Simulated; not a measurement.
# RbP, PBE: a self-consistent calculation at fixed positions

Program: an electronic-structure code (development build), plane waves with its own PAW datasets. The cell is a known structure type with other elements put in, then strained and with its atoms displaced. It was generated, and needn't be a real material.

## Input

Lengths are in Å, energies in eV and positions fractional. Keys for the starting density, mixing and convergence are left out.

```yaml
crystal:
  lattice:
    - [-0.05563, 3.390805, 3.439709]
    - [3.448804, -0.02853, 3.412608]
    - [3.469152, 3.384052, -0.048877]
  atoms:
    - { symbol: Rb, position: [0.036121, 0.930459, 0.00459] }
    - { symbol: P, position: [0.234934, 0.287027, 0.287891] }
kpoints:
  mp_grid: { grid: [5, 5, 5], shift: [0.0, 0.5, 0.5] }
magnetization:
  spin_polarized: false
scf:
  occupations: { method: methfessel_paxton, width: 0.1219 }
  lower_state_search: "off"
hamiltonian:
  pseudopotentials: { kind: paw }
  xc: pbe
basis:
  ecutwfc: 420
```

## Result

- Free energy: -4020.3085 eV per cell, -2010.1542 eV per atom (its zero depends on the PAW datasets)
- Energy extrapolated to zero smearing: -4020.3094 eV per cell
- Valence electrons: 14
- k-points at the start of the run: 63
- Spin: not polarised

Electrons near each atom are the smooth valence density's integral over a sphere (radii in Å: Rb 1.40, P 1.39). The spheres may overlap, only waves up to 11 Å⁻¹ are summed, and the values aren't ionic charges.

| Atom | Electrons |
|---|---|
| Rb 1 | 7.56 |
| P 2 | 4.12 |

Long-wave Fourier components of the smooth valence density, as its integral over the cell times exp(-iG·r), in electrons:

| h k l | d, Å | Re | Im |
|---|---|---|---|
| 1 0 0 | 4.012 | 5.72 | -4.08 |
| 0 0 1 | 4.002 | 4.86 | -2.98 |
| 0 1 0 | 3.972 | 4.27 | -0.57 |
| 1 1 1 | 3.928 | 6.41 | 3.53 |
| 0 1 1 | 3.486 | 2.48 | 3.05 |
| 1 1 0 | 3.450 | 2.54 | 1.34 |
| 1 0 1 | 3.401 | 2.47 | -0.90 |
| 1 0 -1 | 2.479 | 3.92 | -0.31 |
| 1 -1 0 | 2.447 | 3.29 | -1.54 |
| 0 1 -1 | 2.430 | 3.66 | 1.33 |
| 1 2 1 | 2.426 | 3.16 | 1.20 |
| 1 1 2 | 2.422 | 3.61 | -0.02 |
| 2 1 1 | 2.414 | 3.68 | -0.34 |
| 1 -1 -1 | 2.113 | 1.48 | -0.94 |

This state isn't known to be the ground state.
